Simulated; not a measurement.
# BaB6, PBE: a self-consistent calculation at fixed positions

Program: an electronic-structure code (development build), plane waves with its own PAW datasets. The cell is strained, with displaced atoms. It was generated, and needn't be a real material.

## Input

Lengths are in Å, energies in eV and positions fractional. Keys for the starting density, mixing and convergence are left out.

```yaml
crystal:
  lattice:
    - [4.332959, -0.001669, -0.004043]
    - [-0.001669, 4.316909, -0.036846]
    - [-0.004043, -0.036846, 4.326288]
  atoms:
    - { symbol: Ba, position: [0.995064, 0.974463, 0.018129] }
    - { symbol: B, position: [0.188866, 0.499197, 0.516294] }
    - { symbol: B, position: [0.48365, 0.203086, 0.470332] }
    - { symbol: B, position: [0.780144, 0.522818, 0.506354] }
    - { symbol: B, position: [0.539468, 0.787506, 0.536149] }
    - { symbol: B, position: [0.469628, 0.518475, 0.218276] }
    - { symbol: B, position: [0.495328, 0.517062, 0.794962] }
kpoints:
  mp_grid: { grid: [4, 4, 4], shift: [0.5, 0.5, 0.5] }
magnetization:
  spin_polarized: false
scf:
  occupations: { method: fermi_dirac }
  lower_state_search: "off"
hamiltonian:
  pseudopotentials: { kind: paw }
  xc: pbe
basis:
  ecutwfc: 420
```

## Result

- Free energy: -6886.8626 eV per cell, -983.8375 eV per atom (its zero depends on the PAW datasets)
- Energy extrapolated to zero smearing: -6886.8622 eV per cell
- Valence electrons: 28
- k-points at the start of the run: 32
- Spin: not polarised

Electrons near each atom are the smooth valence density's integral over a sphere (radii in Å: Ba 1.40, B 1.15). The spheres may overlap, only waves up to 11 Å⁻¹ are summed, and the values aren't ionic charges.

| Atom | Electrons |
|---|---|
| Ba 1 | 7.43 |
| B 2 | 3.25 |
| B 3 | 3.16 |
| B 4 | 3.54 |
| B 5 | 3.58 |
| B 6 | 3.32 |
| B 7 | 3.39 |

Long-wave Fourier components of the smooth valence density, as its integral over the cell times exp(-iG·r), in electrons:

| h k l | d, Å | Re | Im |
|---|---|---|---|
| 1 0 0 | 4.333 | -1.43 | 0.15 |
| 0 0 1 | 4.326 | -1.64 | -0.30 |
| 0 1 0 | 4.316 | -1.65 | 1.74 |
| 0 1 -1 | 3.082 | 5.49 | 0.98 |
| 1 0 -1 | 3.064 | 5.05 | 0.09 |
| 1 -1 0 | 3.059 | 5.45 | 0.14 |
| 1 0 1 | 3.058 | 4.55 | -0.70 |
| 1 1 0 | 3.057 | 4.12 | 0.66 |
| 0 1 1 | 3.030 | 4.37 | -0.20 |
| 1 1 -1 | 2.512 | 3.85 | 0.83 |
| 1 -1 1 | 2.510 | 3.02 | -0.37 |
| 1 -1 -1 | 2.485 | 3.62 | 0.11 |
| 1 1 1 | 2.481 | 4.85 | 0.09 |
| 2 0 0 | 2.167 | 2.77 | -0.05 |

This state isn't known to be the ground state.
